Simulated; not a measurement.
# BaSnAg2S4, a composed functional: a self-consistent calculation at fixed positions

Program: an electronic-structure code (development build), plane waves with its own PAW datasets. The cell is strained, with displaced atoms. It was generated, and needn't be a real material.

## Input

Lengths are in Å, energies in eV and positions fractional. Keys for the starting density, mixing and convergence are left out.

```yaml
crystal:
  lattice:
    - [-3.756173, 4.028163, 3.599236]
    - [3.640399, -4.062969, 3.52007]
    - [3.577588, 3.906165, -3.640456]
  atoms:
    - { symbol: Ba, position: [0.974298, 0.974269, 0.973657] }
    - { symbol: Sn, position: [0.50641, 0.013449, 0.5469] }
    - { symbol: Ag, position: [0.197285, 0.478211, 0.68218] }
    - { symbol: Ag, position: [0.806947, 0.521236, 0.293873] }
    - { symbol: S, position: [0.527697, 0.375802, 0.526694] }
    - { symbol: S, position: [0.870143, 0.027601, 0.499437] }
    - { symbol: S, position: [0.455378, 0.024344, 0.909102] }
    - { symbol: S, position: [0.116089, 0.56745, 0.13625] }
kpoints:
  mp_grid: { grid: [4, 4, 4], shift: [0.0, 0.5, 0.5] }
magnetization:
  spin_polarized: false
scf:
  occupations: { method: fermi_dirac }
  lower_state_search: "off"
hamiltonian:
  pseudopotentials: { kind: paw }
  xc: { exchange: slater, correlation: lyp }
basis:
  ecutwfc: 420
```

## Result

- Free energy: -29753.6887 eV per cell, -3719.2111 eV per atom (its zero depends on the PAW datasets)
- Energy extrapolated to zero smearing: -29753.6851 eV per cell
- Valence electrons: 86
- k-points at the start of the run: 32
- Spin: not polarised

Electrons near each atom are the smooth valence density's integral over a sphere (radii in Å: Ba 1.40, Sn 1.40, Ag 1.40, S 1.32). The spheres may overlap, only waves up to 11 Å⁻¹ are summed, and the values aren't ionic charges.

| Atom | Electrons |
|---|---|
| Ba 1 | 7.31 |
| Sn 2 | 12.36 |
| Ag 3 | 17.97 |
| Ag 4 | 17.97 |
| S 5 | 5.27 |
| S 6 | 5.29 |
| S 7 | 5.23 |
| S 8 | 5.19 |

Long-wave Fourier components of the smooth valence density, as the integral over the cell of the density times exp(-iG·r), in electrons:

| h k l | d, Å | Re | Im |
|---|---|---|---|
| 1 -1 0 | 5.456 | -14.9 | -0.87 |
| 0 1 -1 | 5.325 | 0.05 | -3.34 |
| 1 0 0 | 5.267 | 4.05 | 1.15 |
| 0 0 1 | 5.220 | -17.7 | 3.24 |
| 1 0 -1 | 5.151 | -13.6 | 4.18 |
| 0 1 0 | 4.982 | -13.2 | -2.73 |
| 1 -1 1 | 3.964 | -17.6 | -2.52 |
| 1 -1 -1 | 3.605 | 30.5 | -1.95 |
| 1 1 -1 | 3.558 | 29.9 | -2.12 |
| 2 -1 0 | 3.178 | 33.2 | 9.66 |
| 1 -2 1 | 3.162 | 34.6 | -9.73 |
| 0 1 -2 | 3.106 | 33.8 | -8.08 |
| 2 -1 -1 | 3.053 | 3.06 | -7.03 |
| 1 0 1 | 3.045 | 29.4 | -7.85 |

This state isn't known to be the ground state.
